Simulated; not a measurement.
# Cu2Al2O4, r2SCAN: a self-consistent calculation at fixed positions

Program: an electronic-structure code (development build), plane waves with its own PAW datasets. The cell matches entry 9008313 of the Crystallography Open Database, at 1.027 times its volume per atom.

## Input

Lengths are in Å, energies in eV and positions fractional. Keys for the starting density, mixing and convergence are left out.

```yaml
crystal:
  lattice:
    - [2.88383952, 0.0, 0.0]
    - [-1.44191976, 2.49747767, 0.0]
    - [0.0, 0.0, 11.39510135]
  atoms:
    - { symbol: Cu, position: [0.33333, 0.66667, 0.25] }
    - { symbol: Cu, position: [0.66666, 0.33333, 0.75] }
    - { symbol: Al, position: [0.0, 0.0, 0.0] }
    - { symbol: Al, position: [0.0, 0.0, 0.5] }
    - { symbol: O, position: [0.33333, 0.66667, 0.0859] }
    - { symbol: O, position: [0.66666, 0.33333, 0.5859] }
    - { symbol: O, position: [0.33333, 0.66667, 0.4141] }
    - { symbol: O, position: [0.66667, 0.33334, 0.9141] }
kpoints:
  mp_grid: { grid: [7, 7, 2], shift: [0.0, 0.0, 0.5] }
magnetization:
  spin_polarized: false
scf:
  occupations: { method: gaussian, width: 0.0179 }
  lower_state_search: "off"
hamiltonian:
  pseudopotentials: { kind: paw }
  xc: r2scan
basis:
  ecutwfc: 500
```

## Result

- Free energy: -16625.4644 eV per cell, -2078.1831 eV per atom (its zero depends on the PAW datasets)
- Energy extrapolated to zero smearing: -16625.4644 eV per cell
- Valence electrons: 68
- k-points at the start of the run: 8
- Spin: not polarised

Electrons near each atom are the smooth valence density's integral over a sphere (radii in Å: Cu 1.40, Al 1.40, O 0.95). The spheres may overlap, only waves up to 11 Å⁻¹ are summed, and the values aren't ionic charges.

| Atom | Electrons |
|---|---|
| Cu 1 | 18.90 |
| Cu 2 | 18.90 |
| Al 3 | 3.63 |
| Al 4 | 3.63 |
| O 5 | 5.89 |
| O 6 | 5.89 |
| O 7 | 5.89 |
| O 8 | 5.89 |

Long-wave Fourier components of the smooth valence density, as its integral over the cell times exp(-iG·r), in electrons:

| h k l | d, Å | Re | Im |
|---|---|---|---|
| 0 0 2 | 5.698 | -20.7 | 0.00 |
| 0 0 4 | 2.849 | 19.6 | 0.00 |
| 0 1 0 | 2.498 | -20.9 | 0.00 |
| 1 0 0 | 2.498 | -20.9 | 0.00 |
| 1 -1 0 | 2.498 | -20.9 | 0.00 |
| 1 0 1 | 2.440 | -29.5 | 0.00 |
| 1 0 -1 | 2.440 | 29.5 | 0.00 |
| 1 -1 1 | 2.440 | 29.5 | 0.00 |
| 1 -1 -1 | 2.440 | -29.5 | 0.00 |
| 0 1 1 | 2.440 | 29.5 | 0.00 |
| 0 1 -1 | 2.440 | -29.5 | 0.00 |
| 1 0 2 | 2.287 | 9.17 | 0.00 |
| 1 0 -2 | 2.287 | 9.17 | 0.00 |
| 1 -1 2 | 2.287 | 9.17 | 0.00 |

This state isn't known to be the ground state.
